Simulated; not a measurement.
# GdZr7O16, r2SCAN +U: a self-consistent calculation at fixed positions

Program: an electronic-structure code (development build), plane waves with its own PAW datasets. The cell is a crystal's, with a point defect. It was generated, and needn't be a real material.

## Input

Lengths are in Å, energies in eV and positions fractional. Keys for the starting density, mixing and convergence are left out.

```yaml
crystal:
  lattice:
    - [0.0, 5.07988998, 5.07988998]
    - [5.07988998, 0.0, 5.07988998]
    - [5.07988998, 5.07988998, 0.0]
  atoms:
    - { symbol: Gd, position: [0.0, 0.0, 0.0], spin: 7.0 }
    - { symbol: Zr, position: [0.0, 0.0, 0.5] }
    - { symbol: Zr, position: [0.0, 0.5, 0.0] }
    - { symbol: Zr, position: [0.0, 0.5, 0.5] }
    - { symbol: Zr, position: [0.5, 0.0, 0.0] }
    - { symbol: Zr, position: [0.5, 0.0, 0.5] }
    - { symbol: Zr, position: [0.5, 0.5, 0.0] }
    - { symbol: Zr, position: [0.5, 0.5, 0.5] }
    - { symbol: O, position: [0.125, 0.125, 0.125] }
    - { symbol: O, position: [0.125, 0.125, 0.625] }
    - { symbol: O, position: [0.125, 0.625, 0.125] }
    - { symbol: O, position: [0.125, 0.625, 0.625] }
    - { symbol: O, position: [0.625, 0.125, 0.125] }
    - { symbol: O, position: [0.625, 0.125, 0.625] }
    - { symbol: O, position: [0.625, 0.625, 0.125] }
    - { symbol: O, position: [0.625, 0.625, 0.625] }
    - { symbol: O, position: [0.375, 0.375, 0.375] }
    - { symbol: O, position: [0.375, 0.375, 0.875] }
    - { symbol: O, position: [0.375, 0.875, 0.375] }
    - { symbol: O, position: [0.375, 0.875, 0.875] }
    - { symbol: O, position: [0.875, 0.375, 0.375] }
    - { symbol: O, position: [0.875, 0.375, 0.875] }
    - { symbol: O, position: [0.875, 0.875, 0.375] }
    - { symbol: O, position: [0.875, 0.875, 0.875] }
kpoints:
  mp_grid: { grid: [3, 3, 3], shift: [0.0, 0.0, 0.0] }
magnetization:
  spin_polarized: true
scf:
  occupations: { method: gaussian, width: 0.013 }
hamiltonian:
  pseudopotentials: { kind: paw }
  xc: r2scan
  hubbard:
    projectors: all-electron-ortho-atomic
    sites: [{ species: Gd, l: f, u_eff: 5.77 }]
basis:
  ecutwfc: 500
total_charge: -1
```

## Result

- Free energy: -47839.4171 eV per cell, -1993.3090 eV per atom (its zero depends on the PAW datasets)
- Energy extrapolated to zero smearing: -47839.4171 eV per cell
- Valence electrons: 199
- k-points at the start of the run: 4
- Spin: collinear
- Total spin moment of the cell: about 7.0 μB

Electrons near each atom are the smooth valence density's integral over a sphere (radii in Å: Gd 1.40, Zr 1.40, O 0.95). The spheres may overlap, only waves up to 11 Å⁻¹ are summed, and the values aren't ionic charges. The spin moments are the program's own, from other spheres that don't overlap.

| Atom | Electrons | Spin moment, μB |
|---|---|---|
| Gd 1 | 16.34 | 6.83 |
| Zr 2 | 10.17 | 0.00 |
| Zr 3 | 10.17 | 0.00 |
| Zr 4 | 10.17 | 0.00 |
| Zr 5 | 10.17 | 0.00 |
| Zr 6 | 10.17 | 0.00 |
| Zr 7 | 10.17 | 0.00 |
| Zr 8 | 10.18 | 0.00 |
| O 9 | 5.87 | 0.00 |
| O 10 | 5.87 | 0.00 |
| O 11 | 5.87 | 0.00 |
| O 12 | 5.86 | 0.00 |
| O 13 | 5.87 | 0.00 |
| O 14 | 5.86 | 0.00 |
| O 15 | 5.86 | 0.00 |
| O 16 | 5.86 | 0.00 |
| O 17 | 5.86 | 0.00 |
| O 18 | 5.86 | 0.00 |
| O 19 | 5.86 | 0.00 |
| O 20 | 5.87 | 0.00 |
| O 21 | 5.86 | 0.00 |
| O 22 | 5.87 | 0.00 |
| O 23 | 5.87 | 0.00 |
| O 24 | 5.87 | 0.00 |

Eigenvalues of the Hubbard occupation matrices (spin up; spin down):

- Gd 1 4f: 1.00 1.00 1.00 1.00 1.00 1.00 1.00; 0.01 0.01 0.01 0.01 0.01 0.01 0.03

Long-wave Fourier components of the smooth valence density, as its integral over the cell times exp(-iG·r), in electrons:

| h k l | d, Å | Re | Im |
|---|---|---|---|
| 0 0 1 | 5.866 | 5.72 | 0.00 |
| 0 1 0 | 5.866 | 5.72 | 0.00 |
| 1 0 0 | 5.866 | 5.72 | 0.00 |
| 1 1 1 | 5.866 | 5.72 | 0.00 |
| 0 1 1 | 5.080 | 5.52 | 0.00 |
| 1 0 1 | 5.080 | 5.52 | 0.00 |
| 1 1 0 | 5.080 | 5.52 | 0.00 |
| 0 1 -1 | 3.592 | 5.12 | 0.00 |
| 1 0 -1 | 3.592 | 5.12 | 0.00 |
| 1 1 2 | 3.592 | 5.12 | 0.00 |
| 1 2 1 | 3.592 | 5.12 | 0.00 |
| 1 -1 0 | 3.592 | 5.12 | 0.00 |
| 2 1 1 | 3.592 | 5.12 | 0.00 |
| 0 1 2 | 3.063 | 4.69 | 0.00 |

This state isn't known to be the ground state.
